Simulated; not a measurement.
# BiSc, r2SCAN with spin-orbit coupling: a self-consistent calculation at fixed positions

Program: an electronic-structure code (development build), plane waves with its own PAW datasets. The cell is a known structure type with other elements put in, at an estimated volume. It was generated, and needn't be a real material.

## Input

Lengths are in Å, energies in eV and positions fractional. Keys for the starting density, mixing and convergence are left out.

```yaml
crystal:
  lattice:
    - [3.92767, 0.0, 0.0]
    - [0.0, 3.92767, 0.0]
    - [0.0, 0.0, 3.92767]
  atoms:
    - { symbol: Bi, position: [0.0, 0.0, 0.0] }
    - { symbol: Sc, position: [0.5, 0.5, 0.5] }
kpoints:
  mp_grid: { grid: [5, 5, 5], shift: [0.5, 0.5, 0.5] }
magnetization:
  noncollinear: true
  spin_orbit: true
scf:
  occupations: { method: fermi_dirac }
hamiltonian:
  pseudopotentials: { kind: paw_fr }
  xc: r2scan
basis:
  ecutwfc: 500
```

## Result

- Free energy: -14517.9546 eV per cell, -7258.9773 eV per atom (its zero depends on the PAW datasets)
- Energy extrapolated to zero smearing: -14517.9205 eV per cell
- Valence electrons: 26
- k-points at the start of the run: 10
- Spin: spinor wavefunctions, with every site's spin moment under 0.01 μB

Electrons near each atom are the smooth valence density's integral over a sphere (radii in Å: Bi 1.40, Sc 1.40). The spheres may overlap, only waves up to 11 Å⁻¹ are summed, and the values aren't ionic charges.

| Atom | Electrons |
|---|---|
| Bi 1 | 12.93 |
| Sc 2 | 9.21 |

Long-wave Fourier components of the smooth valence density, as the integral over the cell of the density times exp(-iG·r), in electrons:

| h k l | d, Å | Re | Im |
|---|---|---|---|
| 0 0 1 | 3.928 | 2.62 | 0.00 |
| 0 1 0 | 3.928 | 2.62 | 0.00 |
| 1 0 0 | 3.928 | 2.62 | 0.00 |
| 0 1 1 | 2.777 | 13.1 | 0.00 |
| 0 1 -1 | 2.777 | 13.1 | 0.00 |
| 1 0 1 | 2.777 | 13.1 | 0.00 |
| 1 0 -1 | 2.777 | 13.1 | 0.00 |
| 1 1 0 | 2.777 | 13.1 | 0.00 |
| 1 -1 0 | 2.777 | 13.1 | 0.00 |
| 1 1 1 | 2.268 | 0.56 | 0.00 |
| 1 1 -1 | 2.268 | 0.56 | 0.00 |
| 1 -1 1 | 2.268 | 0.56 | 0.00 |
| 1 -1 -1 | 2.268 | 0.56 | 0.00 |
| 0 0 2 | 1.964 | 8.14 | 0.00 |

This state isn't known to be the ground state.
